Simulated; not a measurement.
# Fe4N2, r2SCANh: a self-consistent calculation at fixed positions

Program: an electronic-structure code (development build), plane waves with its own PAW datasets. The cell is a known structure type with other elements put in, at an estimated volume. It was generated, and needn't be a real material.

## Input

Lengths are in Å, energies in eV and positions fractional. Keys for the starting density, mixing and convergence are left out.

```yaml
crystal:
  lattice:
    - [2.897666, 0.0, 0.0]
    - [0.0, 4.676885, 0.0]
    - [0.0, 0.0, 4.411541]
  atoms:
    - { symbol: Fe, position: [0.0, 0.325, 0.261], spin: 4.0 }
    - { symbol: Fe, position: [0.5, 0.175, 0.761], spin: -4.0 }
    - { symbol: Fe, position: [0.0, 0.675, 0.739], spin: 4.0 }
    - { symbol: Fe, position: [0.5, 0.825, 0.239], spin: 4.0 }
    - { symbol: "N", position: [0.0, 0.0, 0.0] }
    - { symbol: "N", position: [0.5, 0.5, 0.5] }
kpoints:
  mp_grid: { grid: [4, 2, 2], shift: [0, 0, 0] }
magnetization:
  spin_polarized: true
scf:
  occupations: { method: gaussian, width: 0.2054 }
hamiltonian:
  pseudopotentials: { kind: paw }
  xc: r2scanh
basis:
  ecutwfc: 500
```

## Result

The hybrid ran on the mesh above. Its free energy and density were then corrected to a 6×4×4 mesh, by adding the change that an r2SCAN run showed between the two meshes.

- Free energy: -18708.9386 eV per cell, -3118.1564 eV per atom (its zero depends on the PAW datasets)
- Valence electrons: 74
- Spin: collinear
- Total spin moment of the cell: about 0.0 μB

Electrons near each atom are the smooth valence density's integral over a sphere (radii in Å: Fe 1.40, N 1.02). The spheres may overlap, only waves up to 11 Å⁻¹ are summed, and the values aren't ionic charges. The spin moments are the program's own, from other spheres that don't overlap.

| Atom | Electrons | Spin moment, μB |
|---|---|---|
| Fe 1 | 16.25 | 2.78 |
| Fe 2 | 16.25 | -2.78 |
| Fe 3 | 16.25 | 2.78 |
| Fe 4 | 16.25 | -2.78 |
| N 5 | 5.21 | -0.10 |
| N 6 | 5.22 | 0.10 |

Long-wave Fourier components of the smooth valence density, as the integral over the cell of the density times exp(-iG·r), in electrons:

| h k l | d, Å | Re | Im |
|---|---|---|---|
| 0 1 1 | 3.209 | 8.43 | 0.00 |
| 0 1 -1 | 3.209 | 8.43 | 0.00 |
| 1 1 0 | 2.463 | -12.5 | 0.00 |
| 1 -1 0 | 2.463 | -12.5 | 0.00 |
| 1 0 1 | 2.422 | 2.79 | 0.00 |
| 1 0 -1 | 2.422 | 2.79 | 0.00 |
| 0 2 0 | 2.338 | -17.3 | 0.00 |
| 0 0 2 | 2.206 | -31.4 | 0.00 |
| 1 1 1 | 2.151 | -32.0 | 0.00 |
| 1 1 -1 | 2.151 | 31.9 | 0.00 |
| 1 -1 1 | 2.151 | 31.9 | 0.00 |
| 1 -1 -1 | 2.151 | -32.0 | 0.00 |
| 0 2 1 | 2.066 | 28.0 | 0.00 |
| 0 2 -1 | 2.066 | -28.0 | 0.00 |

This state isn't known to be the ground state. The atoms' spin moments are those before the correction to the finer mesh. A hybrid can settle in a wrong state on a partly filled d or f shell, so these values are doubtful.
